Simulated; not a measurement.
# Li4Se6Dy2, PBE: a self-consistent calculation at fixed positions

Program: an electronic-structure code (development build), plane waves with its own PAW datasets. The cell is a known structure type with other elements put in, at an estimated volume. It was generated, and needn't be a real material.

## Input

Lengths are in Å, energies in eV and positions fractional. Keys for the starting density, mixing and convergence are left out.

```yaml
crystal:
  lattice:
    - [0.0, 5.28931825, 0.0]
    - [11.37173746, -5.28931724, 0.0]
    - [0.0, 0.0, -4.15068335]
  atoms:
    - { symbol: Li, position: [0.6595, 0.1595, 0.5] }
    - { symbol: Li, position: [0.6595, 0.6595, 0.5] }
    - { symbol: Li, position: [0.3405, 0.3405, 0.5] }
    - { symbol: Li, position: [0.3405, 0.8405, 0.5] }
    - { symbol: Se, position: [0.5, 0.0, 0.0] }
    - { symbol: Se, position: [0.5, 0.5, 0.0] }
    - { symbol: Se, position: [0.8569, 0.3569, 0.5] }
    - { symbol: Se, position: [0.8569, 0.8569, 0.5] }
    - { symbol: Se, position: [0.1431, 0.1431, 0.5] }
    - { symbol: Se, position: [0.1431, 0.6431, 0.5] }
    - { symbol: Dy, position: [0.0, 0.0, 0.0] }
    - { symbol: Dy, position: [0.0, 0.5, 0.0] }
kpoints:
  mp_grid: { grid: [4, 2, 4], shift: [0.0, 0.5, 0.0] }
magnetization:
  spin_polarized: true
scf:
  occupations: { method: fermi_dirac }
hamiltonian:
  pseudopotentials: { kind: paw }
  xc: pbe
basis:
  ecutwfc: 420
```

## Result

- Free energy: -54857.3851 eV per cell, -4571.4488 eV per atom (its zero depends on the PAW datasets)
- Energy extrapolated to zero smearing: -54857.2462 eV per cell
- Valence electrons: 148
- k-points at the start of the run: 16 (the crystal's symmetry wasn't imposed)
- Spin: collinear
- Total spin moment of the cell: about 0.0 μB

Electrons near each atom are the smooth valence density's integral over a sphere (radii in Å: Li 1.40, Se 1.40, Dy 1.40). The spheres may overlap, only waves up to 11 Å⁻¹ are summed, and the values aren't ionic charges. The spin moments are the program's own, from other spheres that don't overlap.

| Atom | Electrons | Spin moment, μB |
|---|---|---|
| Li 1 | 2.91 | 0.01 |
| Li 2 | 2.91 | -0.01 |
| Li 3 | 2.91 | -0.01 |
| Li 4 | 2.91 | 0.01 |
| Se 5 | 15.17 | -0.09 |
| Se 6 | 15.17 | 0.09 |
| Se 7 | 15.23 | 0.07 |
| Se 8 | 15.23 | -0.07 |
| Se 9 | 15.23 | -0.07 |
| Se 10 | 15.23 | 0.07 |
| Dy 11 | 18.09 | -4.89 |
| Dy 12 | 18.09 | 4.89 |

Long-wave Fourier components of the smooth valence density, as its integral over the cell times exp(-iG·r), in electrons:

| h k l | d, Å | Re | Im |
|---|---|---|---|
| 0 2 0 | 5.686 | 45.6 | 0.00 |
| 1 0 0 | 4.796 | 33.9 | 0.00 |
| 1 -2 0 | 4.796 | 33.9 | 0.00 |
| 0 0 1 | 4.151 | -4.39 | 0.00 |
| 0 2 1 | 3.353 | 64.2 | 0.00 |
| 0 2 -1 | 3.353 | 64.2 | 0.00 |
| 1 0 1 | 3.139 | -20.6 | 0.00 |
| 1 0 -1 | 3.139 | -20.6 | 0.00 |
| 1 -2 1 | 3.139 | -20.6 | 0.00 |
| 1 -2 -1 | 3.139 | -20.6 | 0.00 |
| 1 2 0 | 3.081 | -29.5 | 0.00 |
| 1 -4 0 | 3.081 | -29.5 | 0.00 |
| 0 4 0 | 2.843 | 2.86 | 0.00 |
| 2 -2 0 | 2.645 | 89.5 | 0.00 |

This state isn't known to be the ground state. An open f shell has many self-consistent states, and a run often ends in a higher one.
